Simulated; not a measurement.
# SrCd2Sb2Ti, RPBE: a self-consistent calculation at fixed positions

Program: an electronic-structure code (development build), plane waves with its own PAW datasets. The cell is a crystal's, with a point defect. It was generated, and needn't be a real material.

## Input

Lengths are in Å, energies in eV and positions fractional. Keys for the starting density, mixing and convergence are left out.

```yaml
crystal:
  lattice:
    - [2.48945, 4.203586, -0.097461]
    - [-2.393414, 4.14814, -0.046784]
    - [-0.084178, -0.138333, 8.238611]
  atoms:
    - { symbol: Sr, position: [0.025664, 0.976298, 0.005688] }
    - { symbol: Cd, position: [0.341947, 0.33909, 0.627196] }
    - { symbol: Cd, position: [0.658802, 0.684836, 0.372569] }
    - { symbol: Sb, position: [0.348315, 0.322393, 0.243446] }
    - { symbol: Sb, position: [0.671367, 0.661715, 0.754258] }
    - { symbol: Ti, position: [0.076832, 0.958945, 0.524453] }
kpoints:
  mp_grid: { grid: [4, 4, 3], shift: [0.0, 0.0, 0.0] }
magnetization:
  spin_polarized: false
scf:
  occupations: { method: gaussian, width: 0.086 }
  lower_state_search: "off"
hamiltonian:
  pseudopotentials: { kind: paw }
  xc: rpbe
basis:
  ecutwfc: 420
```

## Result

- Free energy: -35567.2576 eV per cell, -5927.8763 eV per atom (its zero depends on the PAW datasets)
- Energy extrapolated to zero smearing: -35567.2512 eV per cell
- Valence electrons: 92
- k-points at the start of the run: 26
- Spin: not polarised

Electrons near each atom are the smooth valence density's integral over a sphere (radii in Å: Sr 1.40, Cd 1.40, Sb 1.40, Ti 1.40). The spheres may overlap, only waves up to 11 Å⁻¹ are summed, and the values aren't ionic charges.

| Atom | Electrons |
|---|---|
| Sr 1 | 7.99 |
| Cd 2 | 18.85 |
| Cd 3 | 18.78 |
| Sb 4 | 13.11 |
| Sb 5 | 13.11 |
| Ti 6 | 10.61 |

Long-wave Fourier components of the smooth valence density, as its integral over the cell times exp(-iG·r), in electrons:

| h k l | d, Å | Re | Im |
|---|---|---|---|
| 0 0 1 | 8.234 | -27.5 | 1.37 |
| 1 0 0 | 4.255 | -15.1 | -4.52 |
| 1 1 0 | 4.173 | -11.5 | -0.76 |
| 0 1 0 | 4.173 | -10.8 | 3.85 |
| 0 0 2 | 4.117 | -8.33 | -3.51 |
| 1 0 -1 | 3.835 | 8.42 | 0.90 |
| 1 1 -1 | 3.774 | 8.15 | -1.22 |
| 1 0 1 | 3.728 | 10.7 | 4.94 |
| 0 1 1 | 3.723 | 7.88 | -3.48 |
| 0 1 -1 | 3.722 | 6.37 | -0.90 |
| 1 1 1 | 3.673 | 6.97 | 3.43 |
| 1 0 -2 | 3.011 | 45.2 | -2.59 |
| 1 1 -2 | 2.982 | -3.74 | 2.47 |
| 0 1 2 | 2.931 | -4.23 | 2.21 |

This state isn't known to be the ground state.
